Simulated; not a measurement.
# Ru4S8, r2SCAN: a self-consistent calculation at fixed positions

Program: an electronic-structure code (development build), plane waves with its own PAW datasets. The cell is strained, with displaced atoms. It was generated, and needn't be a real material.

## Input

Lengths are in Å, energies in eV and positions fractional. Keys for the starting density, mixing and convergence are left out.

```yaml
crystal:
  lattice:
    - [6.707834, -0.331621, 0.245404]
    - [-0.331621, 7.040823, -0.028848]
    - [0.245404, -0.028848, 6.774076]
  atoms:
    - { symbol: Ru, position: [0.989915, 0.988471, 0.00619] }
    - { symbol: Ru, position: [0.504854, 0.008905, 0.513313] }
    - { symbol: Ru, position: [0.497309, 0.499985, 0.999097] }
    - { symbol: Ru, position: [0.0062, 0.506214, 0.503701] }
    - { symbol: S, position: [0.628794, 0.629679, 0.636009] }
    - { symbol: S, position: [0.880027, 0.374328, 0.124423] }
    - { symbol: S, position: [0.122986, 0.875092, 0.376152] }
    - { symbol: S, position: [0.36806, 0.12943, 0.868306] }
    - { symbol: S, position: [0.385776, 0.368731, 0.36803] }
    - { symbol: S, position: [0.117776, 0.62347, 0.879861] }
    - { symbol: S, position: [0.868134, 0.126289, 0.618758] }
    - { symbol: S, position: [0.620086, 0.880392, 0.116432] }
kpoints:
  mp_grid: { grid: [3, 3, 3], shift: [0.5, 0.5, 0.0] }
magnetization:
  spin_polarized: false
scf:
  occupations: { method: fermi_dirac }
  lower_state_search: "off"
hamiltonian:
  pseudopotentials: { kind: paw }
  xc: r2scan
basis:
  ecutwfc: 500
```

## Result

- Free energy: -30797.4659 eV per cell, -2566.4555 eV per atom (its zero depends on the PAW datasets)
- Energy extrapolated to zero smearing: -30797.3564 eV per cell
- Valence electrons: 112
- k-points at the start of the run: 14
- Spin: not polarised

Electrons near each atom are the smooth valence density's integral over a sphere (radii in Å: Ru 1.40, S 1.32). The spheres may overlap, only waves up to 11 Å⁻¹ are summed, and the values aren't ionic charges.

| Atom | Electrons |
|---|---|
| Ru 1 | 14.42 |
| Ru 2 | 14.41 |
| Ru 3 | 14.41 |
| Ru 4 | 14.39 |
| S 5 | 4.90 |
| S 6 | 4.87 |
| S 7 | 4.91 |
| S 8 | 4.95 |
| S 9 | 4.91 |
| S 10 | 4.89 |
| S 11 | 4.91 |
| S 12 | 4.95 |

Long-wave Fourier components of the smooth valence density, as its integral over the cell times exp(-iG·r), in electrons:

| h k l | d, Å | Re | Im |
|---|---|---|---|
| 0 1 0 | 7.016 | 0.19 | 0.46 |
| 0 0 1 | 6.761 | 0.43 | 1.26 |
| 1 0 0 | 6.672 | -0.01 | 0.88 |
| 1 -1 0 | 5.084 | -0.08 | -0.69 |
| 1 0 1 | 4.930 | -0.41 | -1.08 |
| 0 1 -1 | 4.876 | -0.17 | 1.27 |
| 0 1 1 | 4.861 | -0.74 | 1.56 |
| 1 1 0 | 4.619 | -0.52 | 4.16 |
| 1 0 -1 | 4.586 | 0.24 | 1.86 |
| 1 -1 1 | 4.180 | 37.4 | -0.50 |
| 1 -1 -1 | 3.956 | 36.6 | 2.14 |
| 1 1 1 | 3.902 | 35.8 | -2.54 |
| 1 1 -1 | 3.731 | 34.4 | 1.85 |
| 0 2 0 | 3.508 | 42.6 | -0.51 |

This state isn't known to be the ground state.
